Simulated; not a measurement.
# Li2O3Pr, a composed functional: a self-consistent calculation at fixed positions

Program: an electronic-structure code (development build), plane waves with its own PAW datasets. The cell matches entry 1530982 of the Crystallography Open Database, at 1.044 times its volume per atom.

## Input

Lengths are in Å, energies in eV and positions fractional. Keys for the starting density, mixing and convergence are left out.

```yaml
crystal:
  lattice:
    - [0.0, 4.5178, 0.0]
    - [4.856508, -2.2589, 0.0]
    - [0.0, 0.0, -3.54525]
  atoms:
    - { symbol: Li, position: [0.6595, 0.319, 0.5] }
    - { symbol: Li, position: [0.3405, 0.681, 0.5] }
    - { symbol: O, position: [0.5, 0.0, 0.0] }
    - { symbol: O, position: [0.8569, 0.7138, 0.5] }
    - { symbol: O, position: [0.1431, 0.2862, 0.5] }
    - { symbol: Pr, position: [0.0, 0.0, 0.0] }
kpoints:
  mp_grid: { grid: [3, 2, 3], shift: [0, 0, 0] }
magnetization:
  spin_polarized: false
scf:
  occupations: { method: fermi_dirac }
hamiltonian:
  pseudopotentials: { kind: paw }
  xc:
    exchange: pbe
    correlation: pbe
    exx: { coeff: 0.352, omega: 0.298 }
basis:
  ecutwfc: 420
```

## Result

The hybrid ran on the mesh above. Its free energy and density were then corrected to a 5×4×5 mesh, by adding the change that a PBE run showed between the two meshes.

- Free energy: -9055.0223 eV per cell, -1509.1704 eV per atom (its zero depends on the PAW datasets)
- Valence electrons: 37
- k-points at the start of the run: 8
- Spin: not polarised

Electrons near each atom are the smooth valence density's integral over a sphere (radii in Å: Li 1.40, O 0.95, Pr 1.40). The spheres may overlap, only waves up to 11 Å⁻¹ are summed, and the values aren't ionic charges.

| Atom | Electrons |
|---|---|
| Li 1 | 3.03 |
| Li 2 | 3.03 |
| O 3 | 5.70 |
| O 4 | 5.72 |
| O 5 | 5.72 |
| Pr 6 | 10.49 |

Long-wave Fourier components of the smooth valence density, as its integral over the cell times exp(-iG·r), in electrons:

| h k l | d, Å | Re | Im |
|---|---|---|---|
| 0 1 0 | 4.856 | 9.99 | 0.00 |
| 1 0 0 | 4.096 | 6.75 | 0.00 |
| 1 -1 0 | 4.096 | 6.75 | 0.00 |
| 0 0 1 | 3.545 | -2.49 | 0.00 |
| 0 1 1 | 2.864 | 13.1 | 0.00 |
| 0 1 -1 | 2.864 | 13.1 | 0.00 |
| 1 0 1 | 2.681 | -3.06 | 0.00 |
| 1 0 -1 | 2.681 | -3.06 | 0.00 |
| 1 -1 1 | 2.681 | -3.06 | 0.00 |
| 1 -1 -1 | 2.681 | -3.06 | 0.00 |
| 1 1 0 | 2.632 | -3.81 | 0.00 |
| 1 -2 0 | 2.632 | -3.81 | 0.00 |
| 0 2 0 | 2.428 | -1.45 | 0.00 |
| 2 -1 0 | 2.259 | 17.1 | 0.00 |

A later search on this cell and these settings reached a lower state, so the state above isn't the ground state.
